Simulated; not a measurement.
# Be15O16, r2SCAN: a self-consistent calculation at fixed positions

Program: an electronic-structure code (development build), plane waves with its own PAW datasets. The cell is a crystal's, with a point defect. It was generated, and needn't be a real material.

## Input

Lengths are in Å, energies in eV and positions fractional. Keys for the starting density, mixing and convergence are left out.

```yaml
crystal:
  lattice:
    - [5.3899737, 0.0, 0.0]
    - [-2.69498685, 4.66785415, 0.0]
    - [0.0, 0.0, 8.70480753]
  atoms:
    - { symbol: Be, position: [0.166666667, 0.833333333, 0.5] }
    - { symbol: Be, position: [0.166666667, 0.333333333, 0.0] }
    - { symbol: Be, position: [0.166666667, 0.333333333, 0.5] }
    - { symbol: Be, position: [0.666666667, 0.833333333, 0.0] }
    - { symbol: Be, position: [0.666666667, 0.833333333, 0.5] }
    - { symbol: Be, position: [0.666666667, 0.333333333, 0.0] }
    - { symbol: Be, position: [0.666666667, 0.333333333, 0.5] }
    - { symbol: Be, position: [0.333333333, 0.666666667, 0.25] }
    - { symbol: Be, position: [0.333333333, 0.666666667, 0.75] }
    - { symbol: Be, position: [0.333333333, 0.166666667, 0.25] }
    - { symbol: Be, position: [0.333333333, 0.166666667, 0.75] }
    - { symbol: Be, position: [0.833333333, 0.666666667, 0.25] }
    - { symbol: Be, position: [0.833333333, 0.666666667, 0.75] }
    - { symbol: Be, position: [0.833333333, 0.166666667, 0.25] }
    - { symbol: Be, position: [0.833333333, 0.166666667, 0.75] }
    - { symbol: O, position: [0.166666667, 0.833333333, 0.196215452], spin: 0.5 }
    - { symbol: O, position: [0.166666667, 0.833333333, 0.6895] }
    - { symbol: O, position: [0.166666667, 0.333333333, 0.1895] }
    - { symbol: O, position: [0.166666667, 0.333333333, 0.6895] }
    - { symbol: O, position: [0.666666667, 0.833333333, 0.1895] }
    - { symbol: O, position: [0.666666667, 0.833333333, 0.6895] }
    - { symbol: O, position: [0.666666667, 0.333333333, 0.1895] }
    - { symbol: O, position: [0.666666667, 0.333333333, 0.6895] }
    - { symbol: O, position: [0.333333333, 0.666666667, 0.4395] }
    - { symbol: O, position: [0.339264433, 0.660735567, 0.937347011], spin: 0.5 }
    - { symbol: O, position: [0.333333333, 0.166666667, 0.4395] }
    - { symbol: O, position: [0.339264433, 0.178528865, 0.937347011], spin: 0.5 }
    - { symbol: O, position: [0.833333333, 0.666666667, 0.4395] }
    - { symbol: O, position: [0.821471135, 0.660735567, 0.937347011], spin: 0.5 }
    - { symbol: O, position: [0.833333333, 0.166666667, 0.4395] }
    - { symbol: O, position: [0.833333333, 0.166666667, 0.9395] }
kpoints:
  mp_grid: { grid: [4, 4, 2], shift: [0.0, 0.0, 0.5] }
magnetization:
  spin_polarized: true
scf:
  occupations: { method: fermi_dirac }
hamiltonian:
  pseudopotentials: { kind: paw }
  xc: r2scan
basis:
  ecutwfc: 500
```

## Result

- Free energy: -10541.9355 eV per cell, -340.0624 eV per atom (its zero depends on the PAW datasets)
- Energy extrapolated to zero smearing: -10541.9163 eV per cell
- Valence electrons: 126
- k-points at the start of the run: 5
- Spin: collinear
- Total spin moment of the cell: about 2.0 μB

Electrons near each atom are the smooth valence density's integral over a sphere (radii in Å: Be 1.31, O 0.95). The spheres may overlap, only waves up to 11 Å⁻¹ are summed, and the values aren't ionic charges. The spin moments are the program's own, from other spheres that don't overlap.

| Atom | Electrons | Spin moment, μB |
|---|---|---|
| Be 1 | 4.48 | 0.00 |
| Be 2 | 4.57 | 0.00 |
| Be 3 | 4.48 | 0.00 |
| Be 4 | 4.57 | 0.00 |
| Be 5 | 4.48 | 0.00 |
| Be 6 | 4.57 | 0.00 |
| Be 7 | 4.48 | 0.00 |
| Be 8 | 4.52 | 0.00 |
| Be 9 | 4.52 | 0.00 |
| Be 10 | 4.52 | 0.00 |
| Be 11 | 4.52 | 0.00 |
| Be 12 | 4.52 | 0.00 |
| Be 13 | 4.52 | 0.00 |
| Be 14 | 4.48 | 0.00 |
| Be 15 | 4.48 | 0.00 |
| O 16 | 5.78 | 0.34 |
| O 17 | 5.97 | 0.02 |
| O 18 | 5.98 | 0.00 |
| O 19 | 5.98 | 0.01 |
| O 20 | 5.98 | 0.00 |
| O 21 | 5.98 | 0.01 |
| O 22 | 5.98 | 0.00 |
| O 23 | 5.98 | 0.01 |
| O 24 | 5.97 | 0.02 |
| O 25 | 5.76 | 0.39 |
| O 26 | 5.97 | 0.02 |
| O 27 | 5.76 | 0.39 |
| O 28 | 5.97 | 0.02 |
| O 29 | 5.76 | 0.39 |
| O 30 | 5.98 | 0.00 |
| O 31 | 5.97 | 0.01 |

Long-wave Fourier components of the smooth valence density, as its integral over the cell times exp(-iG·r), in electrons:

| h k l | d, Å | Re | Im |
|---|---|---|---|
| 0 0 1 | 8.705 | -2.01 | 0.10 |
| 0 1 0 | 4.668 | -1.22 | -1.44 |
| 1 0 0 | 4.668 | -1.22 | 1.44 |
| 1 -1 0 | 4.668 | 1.22 | 1.44 |
| 0 0 2 | 4.352 | -1.72 | 0.50 |
| 0 1 1 | 4.114 | -1.02 | -1.72 |
| 0 1 -1 | 4.114 | -1.29 | -1.14 |
| 1 0 1 | 4.114 | -1.29 | 1.14 |
| 1 0 -1 | 4.114 | -1.02 | 1.72 |
| 1 -1 1 | 4.114 | 1.02 | 1.72 |
| 1 -1 -1 | 4.114 | 1.29 | 1.14 |
| 0 1 2 | 3.183 | -0.82 | -1.35 |
| 0 1 -2 | 3.183 | -0.69 | -0.81 |
| 1 0 2 | 3.183 | -0.69 | 0.81 |

This state isn't known to be the ground state.
